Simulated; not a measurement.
# Be2O2, r2SCAN: a self-consistent calculation at fixed positions

Program: an electronic-structure code (development build), plane waves with its own PAW datasets. The cell matches entry 9016408 of the Crystallography Open Database, at 1.042 times its volume per atom.

## Input

Lengths are in Å, energies in eV and positions fractional. Keys for the starting density, mixing and convergence are left out.

```yaml
crystal:
  lattice:
    - [2.73004952, 0.0, 0.0]
    - [-1.36502476, 2.36428899, 0.0]
    - [0.0, 0.0, 4.43095715]
  atoms:
    - { symbol: Be, position: [0.33333, 0.66667, 0.0] }
    - { symbol: Be, position: [0.66666, 0.33333, 0.5] }
    - { symbol: O, position: [0.33333, 0.66667, 0.3779] }
    - { symbol: O, position: [0.66666, 0.33333, 0.8779] }
kpoints:
  mp_grid: { grid: [7, 7, 4], shift: [0.0, 0.0, 0.0] }
magnetization:
  spin_polarized: false
scf:
  occupations: { method: fermi_dirac }
  lower_state_search: "off"
hamiltonian:
  pseudopotentials: { kind: paw }
  xc: r2scan
basis:
  ecutwfc: 500
```

## Result

- Free energy: -1330.5167 eV per cell, -332.6292 eV per atom (its zero depends on the PAW datasets)
- Energy extrapolated to zero smearing: -1330.5167 eV per cell
- Valence electrons: 16
- k-points at the start of the run: 24
- Spin: not polarised

Electrons near each atom are the smooth valence density's integral over a sphere (radii in Å: Be 1.31, O 0.95). The spheres may overlap, only waves up to 11 Å⁻¹ are summed, and the values aren't ionic charges.

| Atom | Electrons |
|---|---|
| Be 1 | 4.15 |
| Be 2 | 4.15 |
| O 3 | 5.95 |
| O 4 | 5.95 |

Long-wave Fourier components of the smooth valence density, as its integral over the cell times exp(-iG·r), in electrons:

| h k l | d, Å | Re | Im |
|---|---|---|---|
| 0 1 0 | 2.364 | -4.04 | 0.00 |
| 1 0 0 | 2.364 | -4.04 | 0.00 |
| 1 -1 0 | 2.364 | -4.04 | 0.00 |
| 0 0 2 | 2.216 | 0.61 | 7.09 |
| 0 1 1 | 2.086 | 3.95 | -3.87 |
| 0 1 -1 | 2.086 | -3.95 | -3.87 |
| 1 0 1 | 2.086 | -3.95 | 3.87 |
| 1 0 -1 | 2.086 | 3.95 | 3.87 |
| 1 -1 1 | 2.086 | 3.95 | -3.87 |
| 1 -1 -1 | 2.086 | -3.95 | -3.87 |
| 0 1 2 | 1.617 | -0.08 | -2.12 |
| 0 1 -2 | 1.617 | -0.08 | 2.12 |
| 1 0 2 | 1.617 | -0.08 | -2.12 |
| 1 0 -2 | 1.617 | -0.08 | 2.12 |

This state isn't known to be the ground state.
